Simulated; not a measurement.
# Pb2Si2Tm2, HSE06: a self-consistent calculation at fixed positions

Program: an electronic-structure code (development build), plane waves with its own PAW datasets. The cell is a known structure type with other elements put in, at an estimated volume. It was generated, and needn't be a real material.

## Input

Lengths are in Å, energies in eV and positions fractional. Keys for the starting density, mixing and convergence are left out.

```yaml
crystal:
  lattice:
    - [4.351426, 0.0, 0.0]
    - [0.0, 4.351426, 0.0]
    - [0.0, 0.0, 8.189851]
  atoms:
    - { symbol: Pb, position: [0.75, 0.25, 0.0] }
    - { symbol: Pb, position: [0.25, 0.75, 0.0] }
    - { symbol: Si, position: [0.25, 0.25, 0.2324] }
    - { symbol: Si, position: [0.75, 0.75, 0.7676] }
    - { symbol: Tm, position: [0.25, 0.25, 0.6519] }
    - { symbol: Tm, position: [0.75, 0.75, 0.3481] }
kpoints:
  mp_grid: { grid: [3, 3, 1], shift: [0, 0, 0] }
magnetization:
  spin_polarized: false
scf:
  occupations: { method: gaussian, width: 0.0324 }
hamiltonian:
  pseudopotentials: { kind: paw }
  xc: hse06
basis:
  ecutwfc: 420
```

## Result

The hybrid ran on the mesh above. Its free energy and density were then corrected to a 4×4×3 mesh, by adding the change that a PBE run showed between the two meshes.

- Free energy: -50909.6091 eV per cell, -8484.9348 eV per atom (its zero depends on the PAW datasets)
- Valence electrons: 82
- k-points at the start of the run: 3
- Spin: not polarised

Electrons near each atom are the smooth valence density's integral over a sphere (radii in Å: Pb 1.40, Si 1.40, Tm 1.40). The spheres may overlap, only waves up to 11 Å⁻¹ are summed, and the values aren't ionic charges.

| Atom | Electrons |
|---|---|
| Pb 1 | 12.21 |
| Pb 2 | 12.21 |
| Si 3 | 3.16 |
| Si 4 | 3.16 |
| Tm 5 | 20.69 |
| Tm 6 | 20.69 |

Long-wave Fourier components of the smooth valence density, as its integral over the cell times exp(-iG·r), in electrons:

| h k l | d, Å | Re | Im |
|---|---|---|---|
| 0 0 1 | 8.190 | 1.22 | 0.00 |
| 0 0 2 | 4.095 | 3.25 | 0.00 |
| 0 1 1 | 3.843 | 25.2 | 0.00 |
| 0 1 -1 | 3.843 | -25.2 | 0.00 |
| 1 0 1 | 3.843 | 25.2 | 0.00 |
| 1 0 -1 | 3.843 | -25.2 | 0.00 |
| 1 1 0 | 3.077 | -18.6 | 0.00 |
| 1 -1 0 | 3.077 | 18.6 | 0.00 |
| 0 1 2 | 2.982 | -30.0 | 0.00 |
| 0 1 -2 | 2.982 | 30.0 | 0.00 |
| 1 0 2 | 2.982 | -30.0 | 0.00 |
| 1 0 -2 | 2.982 | 30.0 | 0.00 |
| 1 1 1 | 2.880 | 31.9 | 0.00 |
| 1 1 -1 | 2.880 | 31.9 | 0.00 |

This state isn't known to be the ground state.
